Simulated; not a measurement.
# O9Sr2Be3, r2SCAN: a self-consistent calculation at fixed positions

Program: an electronic-structure code (development build), plane waves with its own PAW datasets. The system is an isolated atom, molecule or cluster in a periodic box.

## Input

Lengths are in Å, energies in eV and positions fractional. Keys for the starting density, mixing and convergence are left out.

```yaml
crystal:
  lattice:
    - [14.598133, 0.0, 0.0]
    - [0.0, 14.598133, 0.0]
    - [0.0, 0.0, 14.598133]
  atoms:
    - { symbol: O, position: [0.448887028, 0.411666043, 0.351198633] }
    - { symbol: O, position: [0.346829572, 0.411766857, 0.5] }
    - { symbol: O, position: [0.499826917, 0.323233925, 0.5] }
    - { symbol: Sr, position: [0.448887028, 0.411666043, 0.648801367] }
    - { symbol: Be, position: [0.448885497, 0.411668696, 0.457889213] }
    - { symbol: O, position: [0.34665649, 0.588532931, 0.5] }
    - { symbol: O, position: [0.602054393, 0.500100814, 0.648801367] }
    - { symbol: O, position: [0.653170428, 0.411766857, 0.5] }
    - { symbol: O, position: [0.5, 0.5, 0.5] }
    - { symbol: Sr, position: [0.602054393, 0.500100814, 0.351198633] }
    - { symbol: Be, position: [0.602054393, 0.500100814, 0.542110787] }
    - { symbol: Be, position: [0.448885497, 0.588532931, 0.5] }
    - { symbol: O, position: [0.5, 0.677065863, 0.5] }
    - { symbol: O, position: [0.652997345, 0.588532931, 0.5] }
kpoints:
  mp_grid: { grid: [1, 1, 1], shift: [0.0, 0.0, 0.0] }
magnetization:
  spin_polarized: false
scf:
  occupations: { method: fermi_dirac }
  lower_state_search: "off"
hamiltonian:
  pseudopotentials: { kind: paw }
  xc: r2scan
basis:
  ecutwfc: 500
```

## Result

- Free energy: -12492.9589 eV per cell, -892.3542 eV per atom (its zero depends on the PAW datasets)
- Energy extrapolated to zero smearing: -12492.6378 eV per cell
- Valence electrons: 80
- k-points at the start of the run: 1
- Spin: not polarised

Electrons near each atom are the smooth valence density's integral over a sphere (radii in Å: O 0.95, Sr 1.40, Be 1.31). The spheres may overlap, only waves up to 11 Å⁻¹ are summed, and the values aren't ionic charges.

| Atom | Electrons |
|---|---|
| O 1 | 5.49 |
| O 2 | 5.40 |
| O 3 | 5.41 |
| Sr 4 | 7.96 |
| Be 5 | 5.13 |
| O 6 | 5.42 |
| O 7 | 5.49 |
| O 8 | 5.41 |
| O 9 | 5.94 |
| Sr 10 | 7.96 |
| Be 11 | 5.13 |
| Be 12 | 5.42 |
| O 13 | 5.42 |
| O 14 | 5.40 |

Long-wave Fourier components of the smooth valence density, as its integral over the cell times exp(-iG·r), in electrons:

| h k l | d, Å | Re | Im |
|---|---|---|---|
| 0 0 1 | 14.598 | -66.2 | 0.00 |
| 0 1 0 | 14.598 | -64.8 | -7.88 |
| 1 0 0 | 14.598 | -63.4 | 4.20 |
| 0 1 1 | 10.322 | 53.1 | 4.75 |
| 0 1 -1 | 10.322 | 51.9 | 4.44 |
| 1 0 1 | 10.322 | 52.7 | -2.59 |
| 1 0 -1 | 10.322 | 50.6 | -2.28 |
| 1 1 0 | 10.322 | 48.1 | 2.43 |
| 1 -1 0 | 10.322 | 53.0 | -12.2 |
| 1 1 1 | 8.428 | -40.2 | -1.55 |
| 1 1 -1 | 8.428 | -37.2 | -1.23 |
| 1 -1 1 | 8.428 | -42.0 | 7.29 |
| 1 -1 -1 | 8.428 | -41.2 | 6.95 |
| 0 0 2 | 7.299 | 37.4 | 0.00 |

This state isn't known to be the ground state.
